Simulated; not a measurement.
# Ba3Zn2Tl4, a composed functional: a self-consistent calculation at fixed positions

Program: an electronic-structure code (development build), plane waves with its own PAW datasets. The cell is disordered. It was generated, and needn't be a real material.

## Input

Lengths are in Å, energies in eV and positions fractional. Keys for the starting density, mixing and convergence are left out.

```yaml
crystal:
  lattice:
    - [6.642532, -0.111073, -0.410426]
    - [-0.529848, 7.703082, 0.184775]
    - [0.563887, -0.683786, 5.920836]
  atoms:
    - { symbol: Ba, position: [0.505846, 0.846456, 0.884788] }
    - { symbol: Ba, position: [0.178416, 0.405404, 0.160453] }
    - { symbol: Ba, position: [0.835986, 0.053853, 0.428863] }
    - { symbol: Zn, position: [0.049465, 0.976668, 0.91922] }
    - { symbol: Zn, position: [0.509859, 0.435648, 0.692931] }
    - { symbol: Tl, position: [0.673034, 0.321029, 0.071161] }
    - { symbol: Tl, position: [0.597808, 0.650954, 0.348406] }
    - { symbol: Tl, position: [0.907672, 0.589403, 0.784776] }
    - { symbol: Tl, position: [0.335819, 0.10773, 0.518512] }
kpoints:
  mp_grid: { grid: [3, 3, 3], shift: [0.5, 0.0, 0.0] }
magnetization:
  spin_polarized: false
scf:
  occupations: { method: gaussian, width: 0.2929 }
  lower_state_search: "off"
hamiltonian:
  pseudopotentials: { kind: paw }
  xc:
    exchange: { pbe: { weight: 1.0, kappa: 0.977, mu: 0.1615 } }
    correlation: lyp
basis:
  ecutwfc: 420
```

## Result

- Free energy: -69590.4286 eV per cell, -7732.2698 eV per atom (its zero depends on the PAW datasets)
- Energy extrapolated to zero smearing: -69590.2859 eV per cell
- Valence electrons: 106
- k-points at the start of the run: 14
- Spin: not polarised

Electrons near each atom are the smooth valence density's integral over a sphere (radii in Å: Ba 1.40, Zn 1.40, Tl 1.40). The spheres may overlap, only waves up to 11 Å⁻¹ are summed, and the values aren't ionic charges.

| Atom | Electrons |
|---|---|
| Ba 1 | 7.41 |
| Ba 2 | 7.38 |
| Ba 3 | 7.41 |
| Zn 4 | 11.05 |
| Zn 5 | 11.19 |
| Tl 6 | 11.39 |
| Tl 7 | 11.39 |
| Tl 8 | 11.31 |
| Tl 9 | 11.34 |

Long-wave Fourier components of the smooth valence density, as its integral over the cell times exp(-iG·r), in electrons:

| h k l | d, Å | Re | Im |
|---|---|---|---|
| 0 1 0 | 7.660 | -6.19 | -5.52 |
| 1 0 0 | 6.629 | -11.7 | 10.2 |
| 0 0 1 | 5.957 | 3.47 | 9.25 |
| 1 -1 0 | 5.234 | 18.3 | -15.3 |
| 0 1 -1 | 4.933 | 2.68 | 1.57 |
| 1 1 0 | 4.817 | 6.21 | -9.38 |
| 0 1 1 | 4.502 | -8.32 | 0.23 |
| 1 0 1 | 4.491 | 16.0 | 7.33 |
| 1 0 -1 | 4.373 | 10.8 | 0.19 |
| 1 -1 1 | 4.110 | 8.26 | -0.73 |
| 0 2 0 | 3.830 | 16.9 | -2.05 |
| 1 1 -1 | 3.821 | 13.8 | 1.58 |
| 1 -1 -1 | 3.775 | -26.5 | -3.48 |
| 1 1 1 | 3.675 | 8.28 | 1.25 |

This state isn't known to be the ground state.
